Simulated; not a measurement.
# Ca4P6Li2H2, r2SCAN: a self-consistent calculation at fixed positions

Program: an electronic-structure code (development build), plane waves with its own PAW datasets. The cell is a known structure type with other elements put in, then strained and with its atoms displaced. It was generated, and needn't be a real material.

## Input

Lengths are in Å, energies in eV and positions fractional. Keys for the starting density, mixing and convergence are left out.

```yaml
crystal:
  lattice:
    - [7.536931, 0.081633, -0.04159]
    - [0.081633, 7.537591, -0.045468]
    - [-0.022867, -0.025, 4.136555]
  atoms:
    - { symbol: Ca, position: [0.208334, 0.668753, 0.491432] }
    - { symbol: Ca, position: [0.317738, 0.179167, 0.529094] }
    - { symbol: Ca, position: [0.804433, 0.314659, 0.503208] }
    - { symbol: Ca, position: [0.701301, 0.799082, 0.4975] }
    - { symbol: P, position: [0.664708, 0.162126, 0.980982] }
    - { symbol: P, position: [0.846695, 0.635545, 0.025057] }
    - { symbol: P, position: [0.34619, 0.871194, 0.056683] }
    - { symbol: P, position: [0.160464, 0.390234, 0.998936] }
    - { symbol: P, position: [0.01327, 0.522758, 0.969023] }
    - { symbol: P, position: [0.507123, 0.994103, 0.001993] }
    - { symbol: Li, position: [0.008825, 0.025337, 0.002524] }
    - { symbol: Li, position: [0.49497, 0.4842, 0.004888] }
    - { symbol: H, position: [0.017741, 0.008492, 0.519607] }
    - { symbol: H, position: [0.492241, 0.495105, 0.476528] }
kpoints:
  mp_grid: { grid: [3, 3, 4], shift: [0.5, 0.5, 0.0] }
magnetization:
  spin_polarized: false
scf:
  occupations: { method: fermi_dirac }
  lower_state_search: "off"
hamiltonian:
  pseudopotentials: { kind: paw }
  xc: r2scan
basis:
  ecutwfc: 500
```

## Result

- Free energy: -12266.2127 eV per cell, -876.1581 eV per atom (its zero depends on the PAW datasets)
- Energy extrapolated to zero smearing: -12266.1053 eV per cell
- Valence electrons: 78
- k-points at the start of the run: 19
- Spin: not polarised

Electrons near each atom are the smooth valence density's integral over a sphere (radii in Å: Ca 1.40, P 1.39, Li 1.40, H 0.66). The spheres may overlap, only waves up to 11 Å⁻¹ are summed, and the values aren't ionic charges.

| Atom | Electrons |
|---|---|
| Ca 1 | 8.62 |
| Ca 2 | 8.53 |
| Ca 3 | 8.61 |
| Ca 4 | 8.59 |
| P 5 | 5.34 |
| P 6 | 5.80 |
| P 7 | 5.66 |
| P 8 | 5.84 |
| P 9 | 7.12 |
| P 10 | 6.46 |
| Li 11 | 2.63 |
| Li 12 | 2.73 |
| H 13 | 0.60 |
| H 14 | 0.62 |

Long-wave Fourier components of the smooth valence density, as its integral over the cell times exp(-iG·r), in electrons:

| h k l | d, Å | Re | Im |
|---|---|---|---|
| 0 1 0 | 7.536 | -2.25 | 0.01 |
| 1 0 0 | 7.535 | -0.99 | -0.35 |
| 1 1 0 | 5.387 | -9.63 | 0.98 |
| 1 -1 0 | 5.272 | -10.5 | -0.38 |
| 0 0 1 | 4.136 | -7.56 | 0.21 |
| 0 2 0 | 3.768 | -7.70 | -2.77 |
| 2 0 0 | 3.768 | -14.1 | 1.29 |
| 0 1 -1 | 3.644 | -2.44 | -0.40 |
| 1 0 -1 | 3.643 | 0.79 | -0.64 |
| 1 0 1 | 3.609 | 0.96 | 0.23 |
| 0 1 1 | 3.608 | 3.14 | -0.08 |
| 1 2 0 | 3.400 | -8.04 | -5.58 |
| 2 1 0 | 3.399 | 8.72 | -0.08 |
| 1 -2 0 | 3.341 | 10.9 | -2.54 |

This state isn't known to be the ground state.
